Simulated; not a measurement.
# RbScS2, PBE: a self-consistent calculation at fixed positions

Program: an electronic-structure code (development build), plane waves with its own PAW datasets. The cell is a slab in vacuum. It was generated, and needn't be a real material.

## Input

Lengths are in Å, energies in eV and positions fractional. Keys for the starting density, mixing and convergence are left out.

```yaml
crystal:
  lattice:
    - [9.165121, 0.0, 0.0]
    - [-0.25733, -3.749787, 0.0]
    - [0.0, 0.0, 16.56658332]
  atoms:
    - { symbol: Rb, position: [0.117199, 0.741254, 0.50809448] }
    - { symbol: Sc, position: [0.610308, 0.771629, 0.4992558] }
    - { symbol: S, position: [0.37686, 0.275807, 0.49084247] }
    - { symbol: S, position: [0.819203, 0.339133, 0.50915753] }
kpoints:
  mp_grid: { grid: [2, 5, 1], shift: [0.0, 0.5, 0.0] }
magnetization:
  spin_polarized: false
scf:
  occupations: { method: fermi_dirac }
hamiltonian:
  pseudopotentials: { kind: paw }
  xc: pbe
basis:
  ecutwfc: 420
efield:
  axis: 3
  dipole_correction: true
```

## Result

- Free energy: -7211.3826 eV per cell, -1802.8456 eV per atom (its zero depends on the PAW datasets)
- Energy extrapolated to zero smearing: -7211.3821 eV per cell
- Valence electrons: 32
- k-points at the start of the run: 6
- Spin: not polarised

Electrons near each atom are the smooth valence density's integral over a sphere (radii in Å: Rb 1.40, Sc 1.40, S 1.32). The spheres may overlap, only waves up to 11 Å⁻¹ are summed, and the values aren't ionic charges.

| Atom | Electrons |
|---|---|
| Rb 1 | 7.49 |
| Sc 2 | 9.20 |
| S 3 | 5.20 |
| S 4 | 5.23 |

Long-wave Fourier components of the smooth valence density, as its integral over the cell times exp(-iG·r), in electrons:

| h k l | d, Å | Re | Im |
|---|---|---|---|
| 0 0 1 | 16.567 | -31.1 | 0.38 |
| 1 0 0 | 9.144 | -3.47 | 2.17 |
| 0 0 2 | 8.283 | 28.8 | -0.70 |
| 1 0 1 | 8.005 | 3.16 | -1.46 |
| 1 0 -1 | 8.005 | 3.68 | -2.85 |
| 1 0 2 | 6.139 | -2.83 | 0.83 |
| 1 0 -2 | 6.139 | -3.73 | 3.39 |
| 0 0 3 | 5.522 | -25.4 | 0.94 |
| 1 0 3 | 4.727 | 2.57 | -0.38 |
| 1 0 -3 | 4.727 | 3.64 | -3.73 |
| 2 0 0 | 4.572 | -0.75 | -5.90 |
| 2 0 1 | 4.407 | 1.01 | 5.78 |
| 2 0 -1 | 4.407 | 0.36 | 6.10 |
| 0 0 4 | 4.142 | 21.5 | -1.06 |

This state isn't known to be the ground state.
